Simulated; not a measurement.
# F2B2Se2Cu2, PBE: a self-consistent calculation at fixed positions

Program: an electronic-structure code (development build), plane waves with its own PAW datasets. The cell is a known structure type with other elements put in, then strained and with its atoms displaced. It was generated, and needn't be a real material.

## Input

Lengths are in Å, energies in eV and positions fractional. Keys for the starting density, mixing and convergence are left out.

```yaml
crystal:
  lattice:
    - [3.452034, -0.03812, 0.021614]
    - [-0.03812, 3.581306, -0.011356]
    - [0.047037, -0.024713, 7.517574]
  atoms:
    - { symbol: F, position: [0.34456, 0.768836, 0.480503] }
    - { symbol: F, position: [0.717254, 0.225551, 0.511899] }
    - { symbol: B, position: [0.157634, 0.161394, 0.144392] }
    - { symbol: B, position: [0.765955, 0.766335, 0.865744] }
    - { symbol: Se, position: [0.248897, 0.11123, 0.67715] }
    - { symbol: Se, position: [0.725831, 0.837154, 0.319281] }
    - { symbol: Cu, position: [0.236214, 0.753908, 0.998241] }
    - { symbol: Cu, position: [0.762528, 0.255148, 0.03379] }
kpoints:
  mp_grid: { grid: [5, 5, 3], shift: [0.5, 0.0, 0.0] }
magnetization:
  spin_polarized: false
scf:
  occupations: { method: fermi_dirac }
  lower_state_search: "off"
hamiltonian:
  pseudopotentials: { kind: paw }
  xc: pbe
basis:
  ecutwfc: 420
```

## Result

- Free energy: -26105.1173 eV per cell, -3263.1397 eV per atom (its zero depends on the PAW datasets)
- Energy extrapolated to zero smearing: -26105.0639 eV per cell
- Valence electrons: 90
- k-points at the start of the run: 38
- Spin: not polarised

Electrons near each atom are the smooth valence density's integral over a sphere (radii in Å: F 0.96, B 1.15, Se 1.40, Cu 1.40). The spheres may overlap, only waves up to 11 Å⁻¹ are summed, and the values aren't ionic charges.

| Atom | Electrons |
|---|---|
| F 1 | 6.84 |
| F 2 | 6.77 |
| B 3 | 3.46 |
| B 4 | 2.72 |
| Se 5 | 15.00 |
| Se 6 | 15.43 |
| Cu 7 | 19.42 |
| Cu 8 | 19.48 |

Long-wave Fourier components of the smooth valence density, as its integral over the cell times exp(-iG·r), in electrons:

| h k l | d, Å | Re | Im |
|---|---|---|---|
| 0 0 1 | 7.517 | 13.0 | -4.16 |
| 0 0 2 | 3.759 | 25.7 | -5.98 |
| 0 1 0 | 3.581 | 17.7 | 2.73 |
| 1 0 0 | 3.451 | -2.32 | 1.02 |
| 0 1 -1 | 3.240 | -18.0 | -2.28 |
| 0 1 1 | 3.225 | 3.72 | 1.72 |
| 1 0 1 | 3.151 | 28.1 | 0.35 |
| 1 0 -1 | 3.122 | -12.3 | -1.82 |
| 0 1 -2 | 2.601 | 14.1 | 1.89 |
| 0 1 2 | 2.584 | -27.7 | -2.65 |
| 1 0 2 | 2.558 | -9.81 | -3.06 |
| 1 0 -2 | 2.526 | 8.39 | 1.96 |
| 1 -1 0 | 2.512 | -20.2 | 0.03 |
| 0 0 3 | 2.506 | 31.5 | -7.34 |

This state isn't known to be the ground state.
